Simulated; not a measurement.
# La4Os8, a composed functional: a self-consistent calculation at fixed positions

Program: an electronic-structure code (development build), plane waves with its own PAW datasets. The cell is strained, with displaced atoms. It was generated, and needn't be a real material.

## Input

Lengths are in Å, energies in eV and positions fractional. Keys for the starting density, mixing and convergence are left out.

```yaml
crystal:
  lattice:
    - [-3.882082, 0.05129, 3.82421]
    - [3.863539, -0.023118, 3.805666]
    - [-0.074408, 7.470298, 0.028172]
  atoms:
    - { symbol: La, position: [0.997852, 0.989272, 0.988813] }
    - { symbol: La, position: [0.498146, 0.507168, 0.501696] }
    - { symbol: La, position: [0.000154, 0.514619, 0.256735] }
    - { symbol: La, position: [0.493425, 0.00139, 0.739169] }
    - { symbol: Os, position: [0.014346, 0.255917, 0.66205] }
    - { symbol: Os, position: [0.482797, 0.73895, 0.12234] }
    - { symbol: Os, position: [0.242178, 0.48995, 0.873263] }
    - { symbol: Os, position: [0.733834, 0.00158, 0.374966] }
    - { symbol: Os, position: [0.245387, 0.983699, 0.366716] }
    - { symbol: Os, position: [0.770717, 0.501871, 0.876129] }
    - { symbol: Os, position: [0.008853, 0.756713, 0.636874] }
    - { symbol: Os, position: [0.501136, 0.275369, 0.136091] }
kpoints:
  mp_grid: { grid: [4, 4, 3], shift: [0.0, 0.0, 0.5] }
magnetization:
  spin_polarized: false
scf:
  occupations: { method: fermi_dirac, width: 0.0212 }
  lower_state_search: "off"
hamiltonian:
  pseudopotentials: { kind: paw }
  xc: { exchange: rpw86, correlation: lyp }
basis:
  ecutwfc: 420
```

## Result

- Free energy: -116773.8043 eV per cell, -9731.1504 eV per atom (its zero depends on the PAW datasets)
- Energy extrapolated to zero smearing: -116773.7921 eV per cell
- Valence electrons: 172
- k-points at the start of the run: 26
- Spin: not polarised

Electrons near each atom are the smooth valence density's integral over a sphere (radii in Å: La 1.40, Os 1.40). The spheres may overlap, only waves up to 11 Å⁻¹ are summed, and the values aren't ionic charges.

| Atom | Electrons |
|---|---|
| La 1 | 8.57 |
| La 2 | 8.53 |
| La 3 | 8.51 |
| La 4 | 8.53 |
| Os 5 | 15.26 |
| Os 6 | 15.11 |
| Os 7 | 15.28 |
| Os 8 | 14.98 |
| Os 9 | 15.04 |
| Os 10 | 15.20 |
| Os 11 | 15.13 |
| Os 12 | 15.06 |

Long-wave Fourier components of the smooth valence density, as its integral over the cell times exp(-iG·r), in electrons:

| h k l | d, Å | Re | Im |
|---|---|---|---|
| 0 0 1 | 7.469 | 2.34 | 2.56 |
| 1 0 0 | 5.448 | 1.45 | -3.76 |
| 0 1 0 | 5.422 | -2.94 | 2.25 |
| 1 0 1 | 4.442 | -14.6 | 26.4 |
| 0 1 -1 | 4.406 | -25.1 | 17.3 |
| 0 1 1 | 4.370 | -20.2 | -20.8 |
| 1 0 -1 | 4.362 | -15.8 | -26.3 |
| 1 -1 0 | 3.872 | -1.52 | -0.68 |
| 1 1 0 | 3.815 | 1.13 | 0.82 |
| 0 0 2 | 3.735 | -8.98 | 1.74 |
| 1 -1 1 | 3.466 | -0.56 | 1.56 |
| 1 -1 -1 | 3.411 | 3.86 | 0.58 |
| 1 1 1 | 3.408 | 2.58 | -6.60 |
| 1 1 -1 | 3.387 | -0.76 | 2.78 |

This state isn't known to be the ground state.
